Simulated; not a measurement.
# Fe4As, PBE with spin-orbit coupling: a self-consistent calculation at fixed positions

Program: an electronic-structure code (development build), plane waves with its own PAW datasets. The cell is a crystal's, with a point defect. It was generated, and needn't be a real material.

## Input

Lengths are in Å, energies in eV and positions fractional. Keys for the starting density, mixing and convergence are left out.

```yaml
crystal:
  lattice:
    - [3.511005, 0.045055, 0.047103]
    - [0.045055, 3.70242, 0.056626]
    - [0.07757, 0.093253, 6.148133]
  atoms:
    - { symbol: Fe, position: [0.01165, 0.005417, 0.984871] }
    - { symbol: Fe, position: [0.472891, 0.474492, 0.973038] }
    - { symbol: Fe, position: [0.006446, 0.490054, 0.344012] }
    - { symbol: Fe, position: [0.521619, 0.979962, 0.679082] }
    - { symbol: As, position: [0.97822, 0.489249, 0.738453] }
kpoints:
  mp_grid: { grid: [5, 5, 3], shift: [0.5, 0.5, 0.5] }
magnetization:
  noncollinear: true
  spin_orbit: true
scf:
  occupations: { method: fermi_dirac }
hamiltonian:
  pseudopotentials: { kind: paw_fr }
  xc: pbe
basis:
  ecutwfc: 420
```

## Result

- Free energy: -22773.8871 eV per cell, -4554.7774 eV per atom (its zero depends on the PAW datasets)
- Energy extrapolated to zero smearing: -22773.6697 eV per cell
- Valence electrons: 79
- k-points at the start of the run: 38
- Spin: spinor wavefunctions, with every site's spin moment under 0.01 μB

Electrons near each atom are the smooth valence density's integral over a sphere (radii in Å: Fe 1.40, As 1.40). The spheres may overlap, only waves up to 11 Å⁻¹ are summed, and the values aren't ionic charges.

| Atom | Electrons |
|---|---|
| Fe 1 | 15.83 |
| Fe 2 | 16.04 |
| Fe 3 | 15.10 |
| Fe 4 | 15.62 |
| As 5 | 14.73 |

Long-wave Fourier components of the smooth valence density, as its integral over the cell times exp(-iG·r), in electrons:

| h k l | d, Å | Re | Im |
|---|---|---|---|
| 0 0 1 | 6.144 | 13.6 | 18.2 |
| 0 1 0 | 3.700 | -11.1 | -2.42 |
| 1 0 0 | 3.509 | 11.0 | -0.32 |
| 0 1 1 | 3.213 | 1.65 | 6.66 |
| 0 1 -1 | 3.129 | 3.39 | -11.5 |
| 1 0 1 | 3.081 | -4.82 | -14.0 |
| 0 0 2 | 3.072 | 0.46 | 6.45 |
| 1 0 -1 | 3.014 | 0.77 | 7.28 |
| 1 1 0 | 2.578 | -9.47 | 0.29 |
| 1 -1 0 | 2.516 | -8.46 | 2.83 |
| 1 1 1 | 2.412 | 30.3 | -4.18 |
| 0 1 2 | 2.399 | 8.36 | -18.5 |
| 1 1 -1 | 2.344 | 27.6 | 8.54 |
| 1 0 2 | 2.341 | -2.89 | 9.65 |

This state isn't known to be the ground state.
